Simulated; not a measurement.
# F6KBr, PBE: a self-consistent calculation at fixed positions

Program: an electronic-structure code (development build), plane waves with its own PAW datasets. The cell is a known structure type with other elements put in, then strained and with its atoms displaced. It was generated, and needn't be a real material.

## Input

Lengths are in Å, energies in eV and positions fractional. Keys for the starting density, mixing and convergence are left out.

```yaml
crystal:
  lattice:
    - [5.185777, 0.002413, 0.003781]
    - [-0.584736, 5.161012, -0.000733]
    - [-0.583712, -0.659547, 5.104039]
  atoms:
    - { symbol: F, position: [0.084617, 0.797292, 0.694783] }
    - { symbol: F, position: [0.701954, 0.07649, 0.809707] }
    - { symbol: F, position: [0.800734, 0.702879, 0.030174] }
    - { symbol: F, position: [0.929477, 0.222538, 0.284524] }
    - { symbol: F, position: [0.30862, 0.906036, 0.193413] }
    - { symbol: F, position: [0.229698, 0.327366, 0.883522] }
    - { symbol: K, position: [0.466007, 0.498877, 0.486121] }
    - { symbol: Br, position: [0.0095, 0.984728, 0.993166] }
kpoints:
  mp_grid: { grid: [4, 4, 4], shift: [0.5, 0.5, 0.5] }
magnetization:
  spin_polarized: false
scf:
  occupations: { method: fermi_dirac }
  lower_state_search: "off"
hamiltonian:
  pseudopotentials: { kind: paw }
  xc: pbe
basis:
  ecutwfc: 420
```

## Result

- Free energy: -9166.0681 eV per cell, -1145.7585 eV per atom (its zero depends on the PAW datasets)
- Energy extrapolated to zero smearing: -9166.0681 eV per cell
- Valence electrons: 58
- k-points at the start of the run: 32
- Spin: not polarised

Electrons near each atom are the smooth valence density's integral over a sphere (radii in Å: F 0.96, K 1.40, Br 1.40). The spheres may overlap, only waves up to 11 Å⁻¹ are summed, and the values aren't ionic charges.

| Atom | Electrons |
|---|---|
| F 1 | 6.67 |
| F 2 | 6.64 |
| F 3 | 6.69 |
| F 4 | 6.63 |
| F 5 | 6.66 |
| F 6 | 6.60 |
| K 7 | 7.78 |
| Br 8 | 7.13 |

Long-wave Fourier components of the smooth valence density, as its integral over the cell times exp(-iG·r), in electrons:

| h k l | d, Å | Re | Im |
|---|---|---|---|
| 0 1 0 | 5.119 | 6.71 | 1.04 |
| 1 0 0 | 5.112 | 7.72 | -2.52 |
| 0 0 1 | 5.104 | 9.79 | 2.47 |
| 0 1 -1 | 3.871 | 9.32 | 1.41 |
| 1 -1 0 | 3.870 | 7.00 | 1.62 |
| 1 0 -1 | 3.865 | 7.60 | 2.04 |
| 1 1 0 | 3.408 | 7.04 | 2.70 |
| 1 0 1 | 3.403 | 6.24 | 3.32 |
| 0 1 1 | 3.403 | 6.72 | 1.33 |
| 1 1 -1 | 3.086 | 6.02 | 2.71 |
| 1 -1 1 | 3.086 | 3.85 | 1.56 |
| 1 -1 -1 | 3.082 | 1.87 | -3.86 |
| 1 1 1 | 2.635 | -29.6 | -1.75 |
| 0 2 0 | 2.559 | -4.95 | 3.31 |

This state isn't known to be the ground state.
